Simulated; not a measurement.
# B2Au, HSE06 with spin-orbit coupling: a self-consistent calculation at fixed positions

Program: an electronic-structure code (development build), plane waves with its own PAW datasets. The cell is strained, with displaced atoms. It was generated, and needn't be a real material.

## Input

Lengths are in Å, energies in eV and positions fractional. Keys for the starting density, mixing and convergence are left out.

```yaml
crystal:
  lattice:
    - [3.057023, 0.083163, 0.090625]
    - [-1.456491, 2.639934, 0.02083]
    - [0.101593, 0.085617, 3.480998]
  atoms:
    - { symbol: B, position: [0.374092, 0.700307, 0.488976] }
    - { symbol: B, position: [0.666499, 0.342878, 0.470481] }
    - { symbol: Au, position: [0.011396, 0.025306, 0.983727] }
kpoints:
  mp_grid: { grid: [4, 4, 3], shift: [0, 0, 0] }
magnetization:
  noncollinear: true
  spin_orbit: true
scf:
  occupations: { method: fermi_dirac }
hamiltonian:
  pseudopotentials: { kind: paw_fr }
  xc: hse06
basis:
  ecutwfc: 420
```

## Result

The hybrid ran on the mesh above. Its free energy and density were then corrected to a 7×7×5 mesh, by adding the change that a PBE run showed between the two meshes.

- Free energy: -13474.8922 eV per cell, -4491.6307 eV per atom (its zero depends on the PAW datasets)
- Valence electrons: 25
- k-points at the start of the run: 26
- Spin: spinor wavefunctions, with every site's spin moment under 0.01 μB

Electrons near each atom are the smooth valence density's integral over a sphere (radii in Å: B 1.15, Au 1.40). The spheres may overlap, only waves up to 11 Å⁻¹ are summed, and the values aren't ionic charges.

| Atom | Electrons |
|---|---|
| B 1 | 3.28 |
| B 2 | 3.28 |
| Au 3 | 18.11 |

Long-wave Fourier components of the smooth valence density, as its integral over the cell times exp(-iG·r), in electrons:

| h k l | d, Å | Re | Im |
|---|---|---|---|
| 0 0 1 | 3.474 | 9.60 | 0.90 |
| 1 0 0 | 2.711 | 9.13 | -0.57 |
| 0 1 0 | 2.676 | 9.42 | -1.54 |
| 1 -1 0 | 2.593 | 9.19 | 0.88 |
| 1 0 1 | 2.219 | 9.34 | 0.26 |
| 0 1 1 | 2.170 | 8.54 | -0.46 |
| 1 -1 1 | 2.104 | 7.99 | 1.51 |
| 0 1 -1 | 2.074 | 7.78 | -2.08 |
| 1 0 -1 | 2.064 | 8.08 | -1.47 |
| 1 -1 -1 | 2.053 | 7.90 | -0.16 |
| 0 0 2 | 1.737 | 6.02 | 1.28 |
| 1 1 0 | 1.576 | 4.25 | -1.00 |
| 2 -1 0 | 1.525 | 3.98 | 0.06 |
| 1 0 2 | 1.514 | 3.51 | 0.47 |

This state isn't known to be the ground state.
